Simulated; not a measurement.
# Cs2Fe4S6Se, r2SCAN: a self-consistent calculation at fixed positions

Program: an electronic-structure code (development build), plane waves with its own PAW datasets. The cell is a crystal's, with a point defect. It was generated, and needn't be a real material.

## Input

Lengths are in Å, energies in eV and positions fractional. Keys for the starting density, mixing and convergence are left out.

```yaml
crystal:
  lattice:
    - [4.938203, 5.969815, -0.008313]
    - [4.920758, -5.955477, 0.004188]
    - [0.002376, 0.005917, -5.676409]
  atoms:
    - { symbol: Cs, position: [0.655176, 0.328886, 0.737039] }
    - { symbol: Cs, position: [0.296057, 0.6501, 0.291751] }
    - { symbol: Fe, position: [0.878996, 0.889316, 0.94617] }
    - { symbol: Fe, position: [0.130441, 0.148478, 0.477515] }
    - { symbol: Fe, position: [0.111744, 0.128893, 0.017124] }
    - { symbol: Fe, position: [0.859327, 0.850221, 0.471623] }
    - { symbol: S, position: [0.151441, 0.904267, 0.737886] }
    - { symbol: S, position: [0.915813, 0.150929, 0.256994] }
    - { symbol: S, position: [0.640016, 0.822631, 0.745536] }
    - { symbol: S, position: [0.384627, 0.148841, 0.250942] }
    - { symbol: S, position: [0.853775, 0.638068, 0.211824] }
    - { symbol: S, position: [0.152501, 0.322575, 0.774084] }
    - { symbol: Se, position: [0.619719, 0.046608, 0.172649] }
kpoints:
  mp_grid: { grid: [3, 3, 3], shift: [0.5, 0.0, 0.0] }
magnetization:
  spin_polarized: false
scf:
  occupations: { method: fermi_dirac, width: 0.0172 }
  lower_state_search: "off"
hamiltonian:
  pseudopotentials: { kind: paw }
  xc: r2scan
basis:
  ecutwfc: 500
```

## Result

- Free energy: -40229.9391 eV per cell, -3094.6107 eV per atom (its zero depends on the PAW datasets)
- Energy extrapolated to zero smearing: -40229.9319 eV per cell
- Valence electrons: 134
- k-points at the start of the run: 14
- Spin: not polarised

Electrons near each atom are the smooth valence density's integral over a sphere (radii in Å: Cs 1.40, Fe 1.40, S 1.32, Se 1.40). The spheres may overlap, only waves up to 11 Å⁻¹ are summed, and the values aren't ionic charges.

| Atom | Electrons |
|---|---|
| Cs 1 | 6.69 |
| Cs 2 | 6.68 |
| Fe 3 | 15.78 |
| Fe 4 | 16.10 |
| Fe 5 | 16.38 |
| Fe 6 | 15.57 |
| S 7 | 5.25 |
| S 8 | 5.73 |
| S 9 | 5.34 |
| S 10 | 5.44 |
| S 11 | 5.27 |
| S 12 | 5.57 |
| Se 13 | 15.20 |

Long-wave Fourier components of the smooth valence density, as its integral over the cell times exp(-iG·r), in electrons:

| h k l | d, Å | Re | Im |
|---|---|---|---|
| 1 0 0 | 7.609 | 31.7 | 9.34 |
| 0 1 0 | 7.588 | 53.3 | -7.44 |
| 1 -1 0 | 5.963 | 44.3 | 8.03 |
| 0 0 1 | 5.676 | 5.06 | -13.5 |
| 1 1 0 | 4.929 | -8.90 | 9.55 |
| 1 0 1 | 4.554 | 0.04 | 10.8 |
| 0 1 -1 | 4.547 | 12.9 | 5.50 |
| 1 0 -1 | 4.546 | -2.40 | -0.40 |
| 0 1 1 | 4.544 | 4.72 | -13.6 |
| 1 -1 1 | 4.116 | 1.60 | 14.6 |
| 1 -1 -1 | 4.107 | -10.5 | -8.36 |
| 2 0 0 | 3.805 | -6.84 | -14.4 |
| 0 2 0 | 3.794 | -5.48 | -8.93 |
| 1 1 1 | 3.724 | 8.49 | 11.3 |

This state isn't known to be the ground state.
